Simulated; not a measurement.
# CaTiO3, a composed functional: a self-consistent calculation at fixed positions

Program: an electronic-structure code (development build), plane waves with its own PAW datasets. The cell is strained, with displaced atoms. It was generated, and needn't be a real material.

## Input

Lengths are in Å, energies in eV and positions fractional. Keys for the starting density, mixing and convergence are left out.

```yaml
crystal:
  lattice:
    - [2.677785, 2.687884, -0.016719]
    - [2.659551, -2.669866, -0.004466]
    - [0.015092, 0.008624, -3.822282]
  atoms:
    - { symbol: Ca, position: [0.512242, 0.489191, 0.003347] }
    - { symbol: Ti, position: [0.005353, 0.017305, 0.505594] }
    - { symbol: O, position: [0.985489, 0.0173, 0.015674] }
    - { symbol: O, position: [0.490137, 0.9783, 0.490979] }
    - { symbol: O, position: [0.034938, 0.495415, 0.513498] }
kpoints:
  mp_grid: { grid: [5, 5, 5], shift: [0.5, 0.0, 0.0] }
magnetization:
  spin_polarized: false
scf:
  occupations: { method: gaussian, width: 0.0597 }
  lower_state_search: "off"
hamiltonian:
  pseudopotentials: { kind: paw }
  xc: { exchange: b88, correlation: lda }
basis:
  ecutwfc: 420
```

## Result

- Free energy: -6108.4103 eV per cell, -1221.6821 eV per atom (its zero depends on the PAW datasets)
- Energy extrapolated to zero smearing: -6108.4103 eV per cell
- Valence electrons: 40
- k-points at the start of the run: 63
- Spin: not polarised

Electrons near each atom are the smooth valence density's integral over a sphere (radii in Å: Ca 1.40, Ti 1.40, O 0.95). The spheres may overlap, only waves up to 11 Å⁻¹ are summed, and the values aren't ionic charges.

| Atom | Electrons |
|---|---|
| Ca 1 | 8.40 |
| Ti 2 | 12.67 |
| O 3 | 5.82 |
| O 4 | 5.83 |
| O 5 | 5.84 |

Long-wave Fourier components of the smooth valence density, as the integral over the cell of the density times exp(-iG·r), in electrons:

| h k l | d, Å | Re | Im |
|---|---|---|---|
| 0 0 1 | 3.822 | -6.91 | -0.21 |
| 1 0 0 | 3.794 | 6.78 | -0.74 |
| 0 1 0 | 3.768 | 6.78 | -1.39 |
| 1 0 1 | 2.705 | -7.28 | 2.72 |
| 0 1 1 | 2.687 | -7.38 | -1.22 |
| 1 0 -1 | 2.681 | -7.45 | 1.68 |
| 0 1 -1 | 2.680 | -7.40 | 0.15 |
| 1 -1 0 | 2.679 | 7.40 | 1.97 |
| 1 1 0 | 2.669 | 7.48 | -1.10 |
| 1 -1 1 | 2.198 | 8.91 | -1.75 |
| 1 1 1 | 2.196 | 8.99 | 0.37 |
| 1 -1 -1 | 2.189 | 8.90 | -1.09 |
| 1 1 -1 | 2.180 | 9.04 | 1.04 |
| 0 0 2 | 1.911 | 16.4 | -1.20 |

This state isn't known to be the ground state.
